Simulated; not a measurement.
# AlN, a composed functional: a self-consistent calculation at fixed positions

Program: an electronic-structure code (development build), plane waves with its own PAW datasets. The cell is a crystal's, with a point defect. It was generated, and needn't be a real material.

## Input

Lengths are in Å, energies in eV and positions fractional. Keys for the starting density, mixing and convergence are left out.

```yaml
crystal:
  lattice:
    - [-0.011923, 2.529803, 2.366533]
    - [2.305706, -0.000875, 2.355485]
    - [2.262052, 2.4751, 0.04278]
  atoms:
    - { symbol: Al, position: [0.037619, 0.953919, 0.029962] }
    - { symbol: "N", position: [0.257811, 0.273306, 0.250026] }
kpoints:
  mp_grid: { grid: [6, 6, 7], shift: [0.5, 0.5, 0.0] }
magnetization:
  spin_polarized: false
scf:
  occupations: { method: methfessel_paxton, width: 0.054 }
  lower_state_search: "off"
hamiltonian:
  pseudopotentials: { kind: paw }
  xc: { exchange: r2scan, correlation: pbe }
basis:
  ecutwfc: 500
```

## Result

- Free energy: -927.5967 eV per cell, -463.7983 eV per atom (its zero depends on the PAW datasets)
- Energy extrapolated to zero smearing: -927.5967 eV per cell
- Valence electrons: 8
- k-points at the start of the run: 126
- Spin: not polarised

Electrons near each atom are the smooth valence density's integral over a sphere (radii in Å: Al 1.40, N 1.02). The spheres may overlap, only waves up to 11 Å⁻¹ are summed, and the values aren't ionic charges.

| Atom | Electrons |
|---|---|
| Al 1 | 2.46 |
| N 2 | 4.93 |

Long-wave Fourier components of the smooth valence density, as its integral over the cell times exp(-iG·r), in electrons:

| h k l | d, Å | Re | Im |
|---|---|---|---|
| 1 0 0 | 2.766 | 0.10 | -3.41 |
| 0 1 0 | 2.753 | -0.28 | -3.23 |
| 1 1 1 | 2.751 | 0.90 | 3.23 |
| 0 0 1 | 2.686 | 0.21 | -3.27 |
| 1 0 1 | 2.502 | -2.83 | 0.08 |
| 1 1 0 | 2.339 | -2.54 | 0.52 |
| 0 1 1 | 2.289 | -2.49 | 0.40 |
| 2 1 1 | 1.728 | 1.31 | -0.32 |
| 1 -1 0 | 1.709 | 1.26 | 0.21 |
| 0 1 -1 | 1.690 | 1.19 | -0.26 |
| 1 1 2 | 1.669 | 1.19 | -0.23 |
| 1 2 1 | 1.648 | 1.03 | -0.45 |
| 1 0 -1 | 1.625 | 1.14 | -0.06 |
| 2 0 1 | 1.504 | -0.07 | 0.98 |

This state isn't known to be the ground state.
